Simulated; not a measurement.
# HgEr, PBE: a self-consistent calculation at fixed positions

Program: an electronic-structure code (development build), plane waves with its own PAW datasets. The cell is a known structure type with other elements put in, then strained and with its atoms displaced. It was generated, and needn't be a real material.

## Input

Lengths are in Å, energies in eV and positions fractional. Keys for the starting density, mixing and convergence are left out.

```yaml
crystal:
  lattice:
    - [3.702431, -0.001122, -0.05318]
    - [-0.001122, 3.824466, 0.063662]
    - [-0.05318, 0.063662, 3.70668]
  atoms:
    - { symbol: Hg, position: [0.0175, 0.989963, 0.975036] }
    - { symbol: Er, position: [0.460743, 0.523233, 0.502459] }
kpoints:
  mp_grid: { grid: [5, 5, 5], shift: [0.0, 0.0, 0.0] }
magnetization:
  spin_polarized: true
scf:
  occupations: { method: fermi_dirac }
hamiltonian:
  pseudopotentials: { kind: paw }
  xc: pbe
basis:
  ecutwfc: 420
```

## Result

- Free energy: -25901.8336 eV per cell, -12950.9168 eV per atom (its zero depends on the PAW datasets)
- Energy extrapolated to zero smearing: -25901.7532 eV per cell
- Valence electrons: 42
- k-points at the start of the run: 63
- Spin: collinear
- Total spin moment of the cell: about 2.5 μB

Electrons near each atom are the smooth valence density's integral over a sphere (radii in Å: Hg 1.40, Er 1.40). The spheres may overlap, only waves up to 11 Å⁻¹ are summed, and the values aren't ionic charges. The spin moments are the program's own, from other spheres that don't overlap.

| Atom | Electrons | Spin moment, μB |
|---|---|---|
| Hg 1 | 18.67 | 0.00 |
| Er 2 | 19.89 | 2.43 |

Long-wave Fourier components of the smooth valence density, as the integral over the cell of the density times exp(-iG·r), in electrons:

| h k l | d, Å | Re | Im |
|---|---|---|---|
| 0 1 0 | 3.823 | -1.58 | 3.36 |
| 0 0 1 | 3.704 | -1.92 | 2.53 |
| 1 0 0 | 3.701 | -1.34 | -5.60 |
| 0 1 1 | 2.706 | 24.4 | 0.31 |
| 1 1 0 | 2.659 | 24.4 | 0.81 |
| 1 -1 0 | 2.659 | 23.3 | 3.17 |
| 1 0 -1 | 2.656 | 23.6 | 0.51 |
| 0 1 -1 | 2.616 | 24.0 | -2.73 |
| 1 0 1 | 2.581 | 23.5 | 3.49 |
| 1 -1 -1 | 2.207 | -2.14 | -7.43 |
| 1 1 1 | 2.163 | -2.62 | -0.01 |
| 1 1 -1 | 2.157 | -2.72 | -3.04 |
| 1 -1 1 | 2.116 | -1.86 | -4.18 |
| 0 2 0 | 1.911 | 16.4 | -1.89 |

This state isn't known to be the ground state. An open f shell has many self-consistent states, and a run often ends in a higher one.
